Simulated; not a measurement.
# O6B2Gd2, PBE: a self-consistent calculation at fixed positions

Program: an electronic-structure code (development build), plane waves with its own PAW datasets. The cell is strained, with displaced atoms. It was generated, and needn't be a real material.

## Input

Lengths are in Å, energies in eV and positions fractional. Keys for the starting density, mixing and convergence are left out.

```yaml
crystal:
  lattice:
    - [1.994393, 3.588566, -0.026039]
    - [-2.113614, 3.657399, 0.055487]
    - [-0.170207, 0.035496, 8.654692]
  atoms:
    - { symbol: O, position: [0.151091, 0.153914, 0.246568] }
    - { symbol: O, position: [0.846043, 0.304523, 0.749708] }
    - { symbol: O, position: [0.715139, 0.144289, 0.25274] }
    - { symbol: O, position: [0.847752, 0.853644, 0.754785] }
    - { symbol: O, position: [0.154281, 0.695217, 0.251401] }
    - { symbol: O, position: [0.290992, 0.853845, 0.752823] }
    - { symbol: B, position: [0.320823, 0.329594, 0.251104] }
    - { symbol: B, position: [0.669036, 0.66846, 0.749368] }
    - { symbol: Gd, position: [0.013116, 0.983862, 0.999338] }
    - { symbol: Gd, position: [0.999044, 0.99732, 0.496186] }
kpoints:
  mp_grid: { grid: [5, 5, 2], shift: [0.5, 0.5, 0.5] }
magnetization:
  spin_polarized: false
scf:
  occupations: { method: fermi_dirac }
  lower_state_search: "off"
hamiltonian:
  pseudopotentials: { kind: paw }
  xc: pbe
basis:
  ecutwfc: 420
```

## Result

- Free energy: -22362.3880 eV per cell, -2236.2388 eV per atom (its zero depends on the PAW datasets)
- Energy extrapolated to zero smearing: -22361.5802 eV per cell
- Valence electrons: 78
- k-points at the start of the run: 25
- Spin: not polarised

Electrons near each atom are the smooth valence density's integral over a sphere (radii in Å: O 0.95, B 1.15, Gd 1.40). The spheres may overlap, only waves up to 11 Å⁻¹ are summed, and the values aren't ionic charges.

| Atom | Electrons |
|---|---|
| O 1 | 6.00 |
| O 2 | 5.91 |
| O 3 | 5.84 |
| O 4 | 5.91 |
| O 5 | 5.91 |
| O 6 | 5.89 |
| B 7 | 6.18 |
| B 8 | 6.13 |
| Gd 9 | 15.89 |
| Gd 10 | 15.88 |

Long-wave Fourier components of the smooth valence density, as the integral over the cell of the density times exp(-iG·r), in electrons:

| h k l | d, Å | Re | Im |
|---|---|---|---|
| 0 0 1 | 8.649 | 0.21 | -0.33 |
| 0 0 2 | 4.325 | -9.02 | 1.30 |
| 0 1 0 | 3.622 | 31.2 | 1.32 |
| 1 1 0 | 3.621 | 31.3 | 0.41 |
| 1 0 0 | 3.521 | 31.3 | -0.92 |
| 0 1 1 | 3.388 | -8.72 | 1.02 |
| 1 1 1 | 3.349 | 8.43 | -0.22 |
| 1 1 -1 | 3.332 | -8.59 | -0.12 |
| 0 1 -1 | 3.296 | 8.77 | 1.20 |
| 1 0 -1 | 3.296 | 9.05 | -0.60 |
| 1 0 1 | 3.227 | -8.72 | -1.59 |
| 0 0 3 | 2.883 | -0.50 | -0.58 |
| 0 1 2 | 2.831 | 13.5 | 2.07 |
| 1 1 2 | 2.786 | 13.2 | 1.27 |

This state isn't known to be the ground state. Spin polarisation was switched off, and a magnetic state may lie much lower.
